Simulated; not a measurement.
# InLi2Au, a composed functional: a self-consistent calculation at fixed positions

Program: an electronic-structure code (development build), plane waves with its own PAW datasets. The cell is a crystal's, with a point defect. It was generated, and needn't be a real material.

## Input

Lengths are in Å, energies in eV and positions fractional. Keys for the starting density, mixing and convergence are left out.

```yaml
crystal:
  lattice:
    - [0.007522, 3.308254, 3.320497]
    - [3.312916, 0.010881, 3.317138]
    - [3.31011, 3.302091, 0.013686]
  atoms:
    - { symbol: In, position: [0.958224, 0.056818, 0.984235] }
    - { symbol: Li, position: [0.24596, 0.290188, 0.221751] }
    - { symbol: Li, position: [0.818652, 0.689204, 0.786367] }
    - { symbol: Au, position: [0.438327, 0.513392, 0.490919] }
kpoints:
  mp_grid: { grid: [3, 3, 3], shift: [0, 0, 0] }
magnetization:
  spin_polarized: false
scf:
  occupations: { method: gaussian, width: 0.021 }
hamiltonian:
  pseudopotentials: { kind: paw }
  xc: { preset: r2scan0, exx: 0.075 }
basis:
  ecutwfc: 500
```

## Result

The hybrid ran on the mesh above. Its free energy and density were then corrected to a 5×5×5 mesh, by adding the change that an r2SCAN run showed between the two meshes.

- Free energy: -19185.7578 eV per cell, -4796.4395 eV per atom (its zero depends on the PAW datasets)
- Valence electrons: 38
- k-points at the start of the run: 14
- Spin: not polarised

Electrons near each atom are the smooth valence density's integral over a sphere (radii in Å: In 1.40, Li 1.40, Au 1.40). The spheres may overlap, only waves up to 11 Å⁻¹ are summed, and the values aren't ionic charges.

| Atom | Electrons |
|---|---|
| In 1 | 11.42 |
| Li 2 | 2.80 |
| Li 3 | 3.00 |
| Au 4 | 17.82 |

Long-wave Fourier components of the smooth valence density, as its integral over the cell times exp(-iG·r), in electrons:

| h k l | d, Å | Re | Im |
|---|---|---|---|
| 1 1 1 | 3.830 | -4.56 | -4.85 |
| 1 0 0 | 3.819 | -3.28 | -3.17 |
| 0 1 0 | 3.814 | -6.84 | -2.07 |
| 0 0 1 | 3.809 | -4.12 | 0.08 |
| 1 1 0 | 3.312 | 16.4 | 3.62 |
| 0 1 1 | 3.308 | 16.7 | -2.60 |
| 1 0 1 | 3.300 | 15.6 | 9.24 |
| 1 2 1 | 2.344 | 17.1 | 0.12 |
| 2 1 1 | 2.344 | 14.9 | 6.54 |
| 1 1 2 | 2.338 | 16.9 | 3.63 |
| 1 0 -1 | 2.337 | 17.3 | 3.27 |
| 1 -1 0 | 2.334 | 15.3 | 6.70 |
| 0 1 -1 | 2.332 | 16.7 | -3.56 |
| 2 2 1 | 2.001 | -0.74 | -4.80 |

This state isn't known to be the ground state.
